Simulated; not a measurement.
# Na2Pt3S4, PBE: a self-consistent calculation at fixed positions

Program: an electronic-structure code (development build), plane waves with its own PAW datasets. The cell is a known structure type with other elements put in, then strained and with its atoms displaced. It was generated, and needn't be a real material.

## Input

Lengths are in Å, energies in eV and positions fractional. Keys for the starting density, mixing and convergence are left out.

```yaml
crystal:
  lattice:
    - [-2.980858, 4.999947, 0.285377]
    - [2.839939, 0.26707, 5.704973]
    - [2.815507, 4.902476, 0.229411]
  atoms:
    - { symbol: Na, position: [0.347913, 0.684892, 0.649776] }
    - { symbol: Na, position: [0.654284, 0.314226, 0.346804] }
    - { symbol: Pt, position: [0.995096, 0.995039, 0.005875] }
    - { symbol: S, position: [0.286842, 0.240108, 0.057422] }
    - { symbol: S, position: [0.951573, 0.237707, 0.718207] }
    - { symbol: S, position: [0.710064, 0.761697, 0.945187] }
    - { symbol: S, position: [0.042459, 0.764416, 0.29592] }
    - { symbol: Pt, position: [0.009981, 0.999792, 0.497619] }
    - { symbol: Pt, position: [0.50842, 0.005788, 0.988461] }
kpoints:
  mp_grid: { grid: [4, 3, 4], shift: [0.5, 0.0, 0.5] }
magnetization:
  spin_polarized: false
scf:
  occupations: { method: fermi_dirac }
  lower_state_search: "off"
hamiltonian:
  pseudopotentials: { kind: paw }
  xc: pbe
basis:
  ecutwfc: 420
```

## Result

- Free energy: -44148.7354 eV per cell, -4905.4150 eV per atom (its zero depends on the PAW datasets)
- Energy extrapolated to zero smearing: -44148.7347 eV per cell
- Valence electrons: 96
- k-points at the start of the run: 24
- Spin: not polarised

Electrons near each atom are the smooth valence density's integral over a sphere (radii in Å: Na 1.40, Pt 1.40, S 1.32). The spheres may overlap, only waves up to 11 Å⁻¹ are summed, and the values aren't ionic charges.

| Atom | Electrons |
|---|---|
| Na 1 | 8.18 |
| Na 2 | 8.18 |
| Pt 3 | 18.08 |
| S 4 | 6.26 |
| S 5 | 6.30 |
| S 6 | 6.27 |
| S 7 | 6.36 |
| Pt 8 | 18.20 |
| Pt 9 | 17.92 |

Long-wave Fourier components of the smooth valence density, as its integral over the cell times exp(-iG·r), in electrons:

| h k l | d, Å | Re | Im |
|---|---|---|---|
| 0 1 0 | 5.708 | 41.5 | -0.09 |
| 1 0 1 | 4.928 | -8.79 | 0.49 |
| 1 0 0 | 4.755 | 12.0 | 0.49 |
| 0 1 1 | 4.588 | 12.1 | -0.28 |
| 1 -1 0 | 4.515 | 12.4 | -0.53 |
| 0 0 1 | 4.461 | 11.1 | 0.23 |
| 1 1 1 | 3.943 | -19.3 | 0.96 |
| 1 -1 1 | 3.548 | -18.3 | -0.41 |
| 1 1 0 | 3.150 | 20.9 | 0.98 |
| 0 2 1 | 3.069 | 21.1 | 0.29 |
| 0 1 -1 | 2.957 | 20.3 | -0.58 |
| 1 -2 0 | 2.946 | 20.3 | -1.55 |
| 1 -1 -1 | 2.897 | 12.5 | 2.40 |
| 2 0 1 | 2.880 | -3.57 | 1.08 |

This state isn't known to be the ground state.
